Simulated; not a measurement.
# Si2Ag2, PBE0: a self-consistent calculation at fixed positions

Program: an electronic-structure code (development build), plane waves with its own PAW datasets. The cell is a known structure type with other elements put in, then strained and with its atoms displaced. It was generated, and needn't be a real material.

## Input

Lengths are in Å, energies in eV and positions fractional. Keys for the starting density, mixing and convergence are left out.

```yaml
crystal:
  lattice:
    - [2.08215, 3.594043, 0.028831]
    - [-2.051041, 3.576082, 0.008668]
    - [0.032504, 0.034902, 6.598597]
  atoms:
    - { symbol: Si, position: [0.319656, 0.34975, 0.381191] }
    - { symbol: Si, position: [0.65289, 0.665805, 0.882712] }
    - { symbol: Ag, position: [0.354672, 0.329212, 0.001] }
    - { symbol: Ag, position: [0.657455, 0.675245, 0.496319] }
kpoints:
  mp_grid: { grid: [3, 3, 2], shift: [0, 0, 0] }
magnetization:
  spin_polarized: false
scf:
  occupations: { method: gaussian, width: 0.2667 }
hamiltonian:
  pseudopotentials: { kind: paw }
  xc: pbe0
basis:
  ecutwfc: 420
```

## Result

The hybrid ran on the mesh above. Its free energy and density were then corrected to a 5×5×3 mesh, by adding the change that a PBE run showed between the two meshes.

- Free energy: -16455.4495 eV per cell, -4113.8624 eV per atom (its zero depends on the PAW datasets)
- Valence electrons: 46
- k-points at the start of the run: 10
- Spin: not polarised

Electrons near each atom are the smooth valence density's integral over a sphere (radii in Å: Si 1.40, Ag 1.40). The spheres may overlap, only waves up to 11 Å⁻¹ are summed, and the values aren't ionic charges.

| Atom | Electrons |
|---|---|
| Si 1 | 3.08 |
| Si 2 | 3.07 |
| Ag 3 | 18.23 |
| Ag 4 | 18.21 |

Long-wave Fourier components of the smooth valence density, as its integral over the cell times exp(-iG·r), in electrons:

| h k l | d, Å | Re | Im |
|---|---|---|---|
| 0 0 1 | 6.598 | 0.02 | -0.53 |
| 1 0 0 | 3.594 | -17.8 | 0.51 |
| 1 1 0 | 3.585 | -14.0 | 0.62 |
| 0 1 0 | 3.567 | -14.7 | 0.26 |
| 0 0 2 | 3.299 | 27.1 | 2.92 |
| 1 0 1 | 3.175 | -2.08 | -19.8 |
| 1 1 1 | 3.164 | 2.43 | 22.1 |
| 0 1 -1 | 3.142 | 0.79 | -21.9 |
| 1 0 -1 | 3.138 | 0.13 | -19.8 |
| 1 1 -1 | 3.136 | 0.15 | 21.5 |
| 0 1 1 | 3.134 | -1.29 | -21.4 |
| 1 0 2 | 2.447 | -12.8 | -0.14 |
| 1 1 2 | 2.440 | -8.94 | -0.06 |
| 0 1 -2 | 2.426 | -9.21 | 0.73 |

This state isn't known to be the ground state.
